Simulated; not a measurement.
# Y2P2O8, a composed functional: a self-consistent calculation at fixed positions

Program: an electronic-structure code (development build), plane waves with its own PAW datasets. The cell matches entry 9001654 of the Crystallography Open Database, at 0.991 times its volume per atom.

## Input

Lengths are in Å, energies in eV and positions fractional. Keys for the starting density, mixing and convergence are left out.

```yaml
crystal:
  lattice:
    - [-3.436699, 3.436699, 3.004489]
    - [3.436699, -3.436699, 3.004489]
    - [3.436699, 3.436699, -3.004489]
  atoms:
    - { symbol: "Y", position: [0.875, 0.125, 0.75] }
    - { symbol: "Y", position: [0.125, 0.875, 0.25] }
    - { symbol: P, position: [0.625, 0.375, 0.25] }
    - { symbol: P, position: [0.375, 0.625, 0.75] }
    - { symbol: O, position: [0.2911, 0.2158, 0.0753] }
    - { symbol: O, position: [0.2158, 0.6405, 0.9247] }
    - { symbol: O, position: [0.6405, 0.2158, 0.4247] }
    - { symbol: O, position: [0.2158, 0.2911, 0.5753] }
    - { symbol: O, position: [0.7089, 0.7842, 0.9247] }
    - { symbol: O, position: [0.7842, 0.7089, 0.4247] }
    - { symbol: O, position: [0.3595, 0.7842, 0.5753] }
    - { symbol: O, position: [0.7842, 0.3595, 0.0753] }
kpoints:
  mp_grid: { grid: [4, 4, 4], shift: [0.0, 0.0, 0.0] }
magnetization:
  spin_polarized: false
scf:
  occupations: { method: fermi_dirac }
  lower_state_search: "off"
hamiltonian:
  pseudopotentials: { kind: paw }
  xc: { exchange: r2scan, correlation: pbe }
basis:
  ecutwfc: 500
```

## Result

- Free energy: -13805.2184 eV per cell, -1150.4349 eV per atom (its zero depends on the PAW datasets)
- Energy extrapolated to zero smearing: -13805.2184 eV per cell
- Valence electrons: 80
- k-points at the start of the run: 13
- Spin: not polarised

Electrons near each atom are the smooth valence density's integral over a sphere (radii in Å: Y 1.40, P 1.39, O 0.95). The spheres may overlap, only waves up to 11 Å⁻¹ are summed, and the values aren't ionic charges.

| Atom | Electrons |
|---|---|
| Y 1 | 8.88 |
| Y 2 | 8.88 |
| P 3 | 9.87 |
| P 4 | 9.87 |
| O 5 | 6.00 |
| O 6 | 6.00 |
| O 7 | 6.00 |
| O 8 | 6.00 |
| O 9 | 6.00 |
| O 10 | 6.00 |
| O 11 | 6.00 |
| O 12 | 6.00 |

Long-wave Fourier components of the smooth valence density, as its integral over the cell times exp(-iG·r), in electrons:

| h k l | d, Å | Re | Im |
|---|---|---|---|
| 0 1 -1 | 4.524 | -1.48 | 0.00 |
| 1 0 0 | 4.524 | 1.48 | 0.00 |
| 0 1 0 | 4.524 | 1.48 | 0.00 |
| 1 0 -1 | 4.524 | 1.48 | 0.00 |
| 1 -1 1 | 3.437 | -23.9 | 0.00 |
| 1 -1 -1 | 3.437 | 23.9 | 0.00 |
| 1 0 1 | 2.737 | 4.74 | 0.00 |
| 0 1 1 | 2.737 | -4.74 | 0.00 |
| 0 1 -2 | 2.737 | 4.74 | 0.00 |
| 1 0 -2 | 2.737 | 4.74 | 0.00 |
| 1 -2 0 | 2.737 | 4.74 | 0.00 |
| 1 -2 1 | 2.737 | 4.74 | 0.00 |
| 2 -1 0 | 2.737 | 4.74 | 0.00 |
| 2 -1 -1 | 2.737 | -4.74 | 0.00 |

This state isn't known to be the ground state.
